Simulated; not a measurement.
# F6SnCu, r2SCAN: a self-consistent calculation at fixed positions

Program: an electronic-structure code (development build), plane waves with its own PAW datasets. The cell matches entry 8103869 of the Crystallography Open Database, at 1.050 times its volume per atom.

## Input

Lengths are in Å, energies in eV and positions fractional. Keys for the starting density, mixing and convergence are left out.

```yaml
crystal:
  lattice:
    - [5.59266775, 0.0, 0.0]
    - [-2.30116479, 4.6499328, 0.0]
    - [-0.23517051, -3.1192614, 4.33868249]
  atoms:
    - { symbol: F, position: [0.748, 0.118, 0.871], spin: 0.0 }
    - { symbol: F, position: [0.252, 0.882, 0.129], spin: 0.0 }
    - { symbol: F, position: [0.737, 0.876, 0.266], spin: 0.0 }
    - { symbol: F, position: [0.263, 0.124, 0.734], spin: 0.0 }
    - { symbol: Sn, position: [0.5, 0.0, 0.5], spin: 0.0 }
    - { symbol: Cu, position: [0.0, 0.0, 0.0], spin: 1.0 }
    - { symbol: F, position: [0.25, 0.497, 0.364], spin: 0.0 }
    - { symbol: F, position: [0.75, 0.503, 0.636], spin: 0.0 }
kpoints:
  mp_grid: { grid: [4, 5, 4], shift: [0.0, 0.0, 0.0] }
magnetization:
  spin_polarized: true
scf:
  occupations: { method: cold, width: 0.0956 }
hamiltonian:
  pseudopotentials: { kind: paw }
  xc: r2scan
basis:
  ecutwfc: 500
```

## Result

- Free energy: -17529.9340 eV per cell, -2191.2418 eV per atom (its zero depends on the PAW datasets)
- Energy extrapolated to zero smearing: -17529.9340 eV per cell
- Valence electrons: 75
- k-points at the start of the run: 42
- Spin: collinear
- Total spin moment of the cell: about 1.0 μB

Electrons near each atom are the smooth valence density's integral over a sphere (radii in Å: F 0.96, Sn 1.40, Cu 1.40). The spheres may overlap, only waves up to 11 Å⁻¹ are summed, and the values aren't ionic charges. The spin moments are the program's own, from other spheres that don't overlap.

| Atom | Electrons | Spin moment, μB |
|---|---|---|
| F 1 | 6.76 | 0.04 |
| F 2 | 6.76 | 0.04 |
| F 3 | 6.75 | 0.01 |
| F 4 | 6.75 | 0.01 |
| Sn 5 | 12.71 | 0.00 |
| Cu 6 | 18.45 | 0.81 |
| F 7 | 6.75 | 0.04 |
| F 8 | 6.75 | 0.04 |

Long-wave Fourier components of the smooth valence density, as its integral over the cell times exp(-iG·r), in electrons:

| h k l | d, Å | Re | Im |
|---|---|---|---|
| 1 0 0 | 4.705 | 4.85 | 0.00 |
| 0 1 -1 | 4.385 | 5.06 | 0.00 |
| 0 0 1 | 4.339 | 5.27 | 0.00 |
| 1 -1 0 | 4.279 | 5.89 | 0.00 |
| 1 0 -1 | 3.937 | 31.1 | 0.00 |
| 0 1 0 | 3.776 | 30.3 | 0.00 |
| 1 -1 1 | 3.773 | 30.1 | 0.00 |
| 1 1 -1 | 2.838 | 18.2 | 0.00 |
| 2 -1 0 | 2.780 | 15.7 | 0.00 |
| 1 0 1 | 2.751 | 16.2 | 0.00 |
| 0 1 -2 | 2.672 | 9.10 | 0.00 |
| 1 -1 -1 | 2.624 | 5.08 | 0.00 |
| 1 -2 1 | 2.593 | 5.73 | 0.00 |
| 2 0 -1 | 2.453 | 8.31 | 0.00 |

This state isn't known to be the ground state.
